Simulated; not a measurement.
# GdAl2Ca2, r2SCAN: a self-consistent calculation at fixed positions

Program: an electronic-structure code (development build), plane waves with its own PAW datasets. The cell is a known structure type with other elements put in, at an estimated volume. It was generated, and needn't be a real material.

## Input

Lengths are in Å, energies in eV and positions fractional. Keys for the starting density, mixing and convergence are left out.

```yaml
crystal:
  lattice:
    - [4.504219, 0.0, 0.0]
    - [-2.252109, 3.900769, 0.0]
    - [0.0, 0.0, 7.206535]
  atoms:
    - { symbol: Gd, position: [0.0, 0.0, 0.0] }
    - { symbol: Al, position: [0.3333, 0.6667, 0.6418] }
    - { symbol: Al, position: [0.6667, 0.3333, 0.3582] }
    - { symbol: Ca, position: [0.3333, 0.6667, 0.2643] }
    - { symbol: Ca, position: [0.6667, 0.3333, 0.7357] }
kpoints:
  mp_grid: { grid: [5, 5, 3], shift: [0.0, 0.0, 0.5] }
magnetization:
  spin_polarized: false
scf:
  occupations: { method: fermi_dirac }
  lower_state_search: "off"
hamiltonian:
  pseudopotentials: { kind: paw }
  xc: r2scan
basis:
  ecutwfc: 500
```

## Result

- Free energy: -14058.4275 eV per cell, -2811.6855 eV per atom (its zero depends on the PAW datasets)
- Energy extrapolated to zero smearing: -14058.3150 eV per cell
- Valence electrons: 44
- k-points at the start of the run: 24
- Spin: not polarised

Electrons near each atom are the smooth valence density's integral over a sphere (radii in Å: Gd 1.40, Al 1.40, Ca 1.40). The spheres may overlap, only waves up to 11 Å⁻¹ are summed, and the values aren't ionic charges.

| Atom | Electrons |
|---|---|
| Gd 1 | 15.88 |
| Al 2 | 2.07 |
| Al 3 | 2.07 |
| Ca 4 | 8.76 |
| Ca 5 | 8.76 |

Long-wave Fourier components of the smooth valence density, as its integral over the cell times exp(-iG·r), in electrons:

| h k l | d, Å | Re | Im |
|---|---|---|---|
| 0 0 1 | 7.207 | 11.4 | 0.00 |
| 0 1 0 | 3.901 | 4.76 | 0.00 |
| 1 0 0 | 3.901 | 4.76 | 0.00 |
| 1 -1 0 | 3.901 | 4.76 | 0.00 |
| 0 0 2 | 3.603 | -0.90 | 0.00 |
| 0 1 1 | 3.430 | 22.2 | 0.00 |
| 0 1 -1 | 3.430 | 3.10 | 0.00 |
| 1 0 1 | 3.430 | 3.10 | 0.00 |
| 1 0 -1 | 3.430 | 22.2 | 0.00 |
| 1 -1 1 | 3.430 | 22.2 | 0.00 |
| 1 -1 -1 | 3.430 | 3.10 | 0.00 |
| 0 1 2 | 2.647 | 13.1 | 0.00 |
| 0 1 -2 | 2.647 | 15.7 | 0.00 |
| 1 0 2 | 2.647 | 15.7 | 0.00 |

This state isn't known to be the ground state.
